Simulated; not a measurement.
# S8Mo6Be, PBE: a self-consistent calculation at fixed positions

Program: an electronic-structure code (development build), plane waves with its own PAW datasets. The cell is a known structure type with other elements put in, then strained and with its atoms displaced. It was generated, and needn't be a real material.

## Input

Lengths are in Å, energies in eV and positions fractional. Keys for the starting density, mixing and convergence are left out.

```yaml
crystal:
  lattice:
    - [4.491218, 2.593428, 3.753314]
    - [-4.490713, 2.592929, 3.753055]
    - [-0.00018, -5.184896, 3.752182]
  atoms:
    - { symbol: S, position: [0.223027, 0.254726, 0.22066] }
    - { symbol: S, position: [0.759973, 0.743746, 0.747756] }
    - { symbol: Mo, position: [0.184662, 0.426225, 0.593071] }
    - { symbol: Mo, position: [0.569977, 0.198761, 0.422172] }
    - { symbol: Mo, position: [0.4102, 0.54146, 0.231089] }
    - { symbol: Mo, position: [0.805567, 0.553215, 0.457602] }
    - { symbol: Mo, position: [0.465219, 0.789311, 0.577468] }
    - { symbol: Mo, position: [0.563773, 0.449988, 0.770348] }
    - { symbol: S, position: [0.360568, 0.161519, 0.724213] }
    - { symbol: S, position: [0.747179, 0.385746, 0.142886] }
    - { symbol: S, position: [0.117263, 0.752308, 0.411266] }
    - { symbol: S, position: [0.597184, 0.868851, 0.211354] }
    - { symbol: S, position: [0.260325, 0.621038, 0.878744] }
    - { symbol: S, position: [0.891029, 0.268412, 0.643467] }
    - { symbol: Be, position: [0.010242, 0.989011, 0.000765] }
kpoints:
  mp_grid: { grid: [3, 3, 3], shift: [0.0, 0.0, 0.0] }
magnetization:
  spin_polarized: false
scf:
  occupations: { method: fermi_dirac }
  lower_state_search: "off"
hamiltonian:
  pseudopotentials: { kind: paw }
  xc: pbe
basis:
  ecutwfc: 420
```

## Result

- Free energy: -37048.9034 eV per cell, -2469.9269 eV per atom (its zero depends on the PAW datasets)
- Energy extrapolated to zero smearing: -37048.7817 eV per cell
- Valence electrons: 134
- k-points at the start of the run: 14
- Spin: not polarised

Electrons near each atom are the smooth valence density's integral over a sphere (radii in Å: S 1.32, Mo 1.40, Be 1.31). The spheres may overlap, only waves up to 11 Å⁻¹ are summed, and the values aren't ionic charges.

| Atom | Electrons |
|---|---|
| S 1 | 5.48 |
| S 2 | 5.83 |
| Mo 3 | 13.43 |
| Mo 4 | 12.90 |
| Mo 5 | 13.05 |
| Mo 6 | 13.35 |
| Mo 7 | 13.05 |
| Mo 8 | 13.30 |
| S 9 | 5.84 |
| S 10 | 5.58 |
| S 11 | 5.54 |
| S 12 | 5.40 |
| S 13 | 5.67 |
| S 14 | 5.86 |
| Be 15 | 0.97 |

Long-wave Fourier components of the smooth valence density, as its integral over the cell times exp(-iG·r), in electrons:

| h k l | d, Å | Re | Im |
|---|---|---|---|
| 1 0 0 | 6.400 | -32.8 | -0.13 |
| 0 1 0 | 6.400 | -39.5 | -2.11 |
| 0 0 1 | 6.399 | -38.1 | 4.43 |
| 1 1 0 | 4.561 | 2.13 | -0.78 |
| 1 0 1 | 4.560 | 5.37 | -1.80 |
| 0 1 1 | 4.560 | 6.73 | -3.26 |
| 1 -1 0 | 4.491 | 2.47 | 2.77 |
| 1 0 -1 | 4.491 | 2.83 | -4.26 |
| 0 1 -1 | 4.490 | 7.79 | 3.70 |
| 1 1 1 | 3.753 | 18.3 | -0.95 |
| 1 1 -1 | 3.676 | 7.49 | 4.42 |
| 1 -1 -1 | 3.676 | 13.2 | -1.02 |
| 1 -1 1 | 3.676 | 10.4 | 5.48 |
| 2 0 0 | 3.200 | 0.47 | -2.42 |

This state isn't known to be the ground state.
